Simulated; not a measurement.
# In16, r2SCAN: a self-consistent calculation at fixed positions

Program: an electronic-structure code (development build), plane waves with its own PAW datasets. The cell is a known structure type with other elements put in, at an estimated volume. It was generated, and needn't be a real material.

## Input

Lengths are in Å, energies in eV and positions fractional. Keys for the starting density, mixing and convergence are left out.

```yaml
crystal:
  lattice:
    - [6.245751, 0.0, 0.0]
    - [0.0, 4.872634, 0.0]
    - [-2.262937, 0.0, 10.844371]
  atoms:
    - { symbol: In, position: [0.0314, 0.25, 0.621] }
    - { symbol: In, position: [0.9686, 0.75, 0.379] }
    - { symbol: In, position: [0.6605, 0.25, 0.4569] }
    - { symbol: In, position: [0.3395, 0.75, 0.5431] }
    - { symbol: In, position: [0.3275, 0.25, 0.9302] }
    - { symbol: In, position: [0.6725, 0.75, 0.0698] }
    - { symbol: In, position: [0.339, 0.25, 0.1565] }
    - { symbol: In, position: [0.661, 0.75, 0.8435] }
    - { symbol: In, position: [0.4719, 0.25, 0.6503] }
    - { symbol: In, position: [0.5281, 0.75, 0.3497] }
    - { symbol: In, position: [0.1345, 0.25, 0.3406] }
    - { symbol: In, position: [0.8655, 0.75, 0.6594] }
    - { symbol: In, position: [0.7704, 0.25, 0.1717] }
    - { symbol: In, position: [0.2296, 0.75, 0.8283] }
    - { symbol: In, position: [0.8707, 0.25, 0.8958] }
    - { symbol: In, position: [0.1293, 0.75, 0.1042] }
kpoints:
  mp_grid: { grid: [3, 4, 2], shift: [0.0, 0.5, 0.0] }
magnetization:
  spin_polarized: false
scf:
  occupations: { method: gaussian, width: 0.0257 }
  lower_state_search: "off"
hamiltonian:
  pseudopotentials: { kind: paw }
  xc: r2scan
basis:
  ecutwfc: 500
```

## Result

- Free energy: -89779.5639 eV per cell, -5611.2227 eV per atom (its zero depends on the PAW datasets)
- Energy extrapolated to zero smearing: -89779.5622 eV per cell
- Valence electrons: 208
- k-points at the start of the run: 8
- Spin: not polarised

Electrons near each atom are the smooth valence density's integral over a sphere (radii in Å: In 1.40). The spheres may overlap, only waves up to 11 Å⁻¹ are summed, and the values aren't ionic charges.

| Atom | Electrons |
|---|---|
| In 1 | 11.72 |
| In 2 | 11.72 |
| In 3 | 11.72 |
| In 4 | 11.72 |
| In 5 | 11.76 |
| In 6 | 11.76 |
| In 7 | 11.86 |
| In 8 | 11.86 |
| In 9 | 11.69 |
| In 10 | 11.69 |
| In 11 | 11.75 |
| In 12 | 11.75 |
| In 13 | 11.74 |
| In 14 | 11.74 |
| In 15 | 11.57 |
| In 16 | 11.57 |

Long-wave Fourier components of the smooth valence density, as its integral over the cell times exp(-iG·r), in electrons:

| h k l | d, Å | Re | Im |
|---|---|---|---|
| 0 0 1 | 10.844 | -2.18 | 0.00 |
| 1 0 0 | 6.114 | -1.26 | 0.00 |
| 1 0 -1 | 5.863 | -1.43 | 0.00 |
| 0 0 2 | 5.422 | 2.86 | 0.00 |
| 1 0 1 | 4.914 | -2.34 | 0.00 |
| 1 0 -2 | 4.543 | -5.37 | 0.00 |
| 0 1 1 | 4.445 | -5.78 | 0.00 |
| 0 1 -1 | 4.445 | 5.78 | 0.00 |
| 1 1 0 | 3.811 | -5.28 | 0.00 |
| 1 -1 0 | 3.811 | 5.28 | 0.00 |
| 1 1 -1 | 3.747 | -7.23 | 0.00 |
| 1 -1 -1 | 3.747 | 7.23 | 0.00 |
| 1 0 2 | 3.699 | -8.22 | 0.00 |
| 0 1 2 | 3.624 | -9.60 | 0.00 |

This state isn't known to be the ground state.
